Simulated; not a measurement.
# Sn4Cu4Pr3, a composed functional: a self-consistent calculation at fixed positions

Program: an electronic-structure code (development build), plane waves with its own PAW datasets. The cell is a known structure type with other elements put in, at an estimated volume. It was generated, and needn't be a real material.

## Input

Lengths are in Å, energies in eV and positions fractional. Keys for the starting density, mixing and convergence are left out.

```yaml
crystal:
  lattice:
    - [0.0, 0.0, 4.555635]
    - [0.0, -7.07274, 0.0]
    - [7.502949, 3.53637, -2.277817]
  atoms:
    - { symbol: Sn, position: [0.5, 0.799, 0.0] }
    - { symbol: Sn, position: [0.5, 0.201, 0.0] }
    - { symbol: Cu, position: [0.327, 0.141, 0.654] }
    - { symbol: Cu, position: [0.673, 0.859, 0.346] }
    - { symbol: Cu, position: [0.327, 0.513, 0.654] }
    - { symbol: Cu, position: [0.673, 0.487, 0.346] }
    - { symbol: Pr, position: [0.0, 0.5, 0.0] }
    - { symbol: Pr, position: [0.129, 0.129, 0.258] }
    - { symbol: Pr, position: [0.871, 0.871, 0.742] }
    - { symbol: Sn, position: [0.215, 0.715, 0.43] }
    - { symbol: Sn, position: [0.785, 0.285, 0.57] }
kpoints:
  mp_grid: { grid: [4, 3, 3], shift: [0.5, 0.0, 0.0] }
magnetization:
  spin_polarized: false
scf:
  occupations: { method: fermi_dirac }
hamiltonian:
  pseudopotentials: { kind: paw }
  xc: { exchange: r2scan, correlation: pbesol }
basis:
  ecutwfc: 500
```

## Result

- Free energy: -71613.2791 eV per cell, -6510.2981 eV per atom (its zero depends on the PAW datasets)
- Energy extrapolated to zero smearing: -71612.7717 eV per cell
- Valence electrons: 171
- k-points at the start of the run: 18 (the crystal's symmetry wasn't imposed)
- Spin: not polarised

Electrons near each atom are the smooth valence density's integral over a sphere (radii in Å: Sn 1.40, Cu 1.40, Pr 1.40). The spheres may overlap, only waves up to 11 Å⁻¹ are summed, and the values aren't ionic charges.

| Atom | Electrons |
|---|---|
| Sn 1 | 12.49 |
| Sn 2 | 12.49 |
| Cu 3 | 18.51 |
| Cu 4 | 18.51 |
| Cu 5 | 18.51 |
| Cu 6 | 18.51 |
| Pr 7 | 10.45 |
| Pr 8 | 10.41 |
| Pr 9 | 10.41 |
| Sn 10 | 12.41 |
| Sn 11 | 12.41 |

Long-wave Fourier components of the smooth valence density, as its integral over the cell times exp(-iG·r), in electrons:

| h k l | d, Å | Re | Im |
|---|---|---|---|
| 0 0 1 | 7.503 | -28.7 | 0.00 |
| 0 1 0 | 6.398 | -6.94 | 0.00 |
| 0 1 -1 | 6.398 | -6.94 | 0.00 |
| 1 0 0 | 4.359 | -27.7 | 0.00 |
| 1 0 -1 | 4.359 | -27.7 | 0.00 |
| 0 1 1 | 4.084 | 24.2 | 0.00 |
| 0 1 -2 | 4.084 | 24.2 | 0.00 |
| 1 1 -1 | 3.830 | 6.87 | 0.00 |
| 1 -1 0 | 3.830 | 6.86 | 0.00 |
| 0 0 2 | 3.752 | 1.94 | 0.00 |
| 0 2 -1 | 3.536 | -19.4 | 0.00 |
| 1 1 0 | 3.411 | -9.91 | 0.00 |
| 1 -1 1 | 3.411 | -9.91 | 0.00 |
| 1 1 -2 | 3.411 | -9.91 | 0.00 |

This state isn't known to be the ground state.
